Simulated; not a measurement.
# HgO2KRu, PBE: a self-consistent calculation at fixed positions

Program: an electronic-structure code (development build), plane waves with its own PAW datasets. The cell is a crystal's, with a point defect. It was generated, and needn't be a real material.

## Input

Lengths are in Å, energies in eV and positions fractional. Keys for the starting density, mixing and convergence are left out.

```yaml
crystal:
  lattice:
    - [0.05722, 3.724808, 0.03062]
    - [3.720598, 0.05722, 0.042666]
    - [1.812862, 1.836436, -6.359603]
  atoms:
    - { symbol: Hg, position: [0.02999, 0.993451, 0.951656] }
    - { symbol: O, position: [0.071353, 0.16127, 0.706021] }
    - { symbol: O, position: [0.794006, 0.780204, 0.330598] }
    - { symbol: K, position: [0.357332, 0.31387, 0.343074] }
    - { symbol: Ru, position: [0.64806, 0.629505, 0.653544] }
kpoints:
  mp_grid: { grid: [5, 5, 3], shift: [0.5, 0.5, 0.0] }
magnetization:
  spin_polarized: false
scf:
  occupations: { method: fermi_dirac }
  lower_state_search: "off"
hamiltonian:
  pseudopotentials: { kind: paw }
  xc: pbe
basis:
  ecutwfc: 420
```

## Result

- Free energy: -22355.5368 eV per cell, -4471.1074 eV per atom (its zero depends on the PAW datasets)
- Energy extrapolated to zero smearing: -22355.4075 eV per cell
- Valence electrons: 57
- k-points at the start of the run: 38
- Spin: not polarised

Electrons near each atom are the smooth valence density's integral over a sphere (radii in Å: Hg 1.40, O 0.95, K 1.40, Ru 1.40). The spheres may overlap, only waves up to 11 Å⁻¹ are summed, and the values aren't ionic charges.

| Atom | Electrons |
|---|---|
| Hg 1 | 19.53 |
| O 2 | 5.98 |
| O 3 | 5.54 |
| K 4 | 8.03 |
| Ru 5 | 14.72 |

Long-wave Fourier components of the smooth valence density, as its integral over the cell times exp(-iG·r), in electrons:

| h k l | d, Å | Re | Im |
|---|---|---|---|
| 0 0 1 | 6.394 | 0.29 | 10.9 |
| 0 1 0 | 3.593 | 7.69 | 3.95 |
| 1 0 0 | 3.590 | 9.30 | 4.25 |
| 1 0 1 | 3.559 | 12.9 | -1.98 |
| 0 1 1 | 3.549 | 14.7 | -0.69 |
| 0 0 2 | 3.197 | -1.34 | 4.49 |
| 0 1 -1 | 2.835 | 17.1 | -3.27 |
| 1 0 -1 | 2.827 | 17.2 | -9.84 |
| 1 0 2 | 2.782 | 15.6 | 4.29 |
| 0 1 2 | 2.771 | 14.4 | 10.8 |
| 1 1 1 | 2.672 | 30.4 | 8.75 |
| 1 -1 0 | 2.592 | 30.3 | -2.82 |
| 1 1 0 | 2.490 | 3.85 | -7.76 |
| 1 1 2 | 2.441 | -2.07 | 4.45 |

This state isn't known to be the ground state.
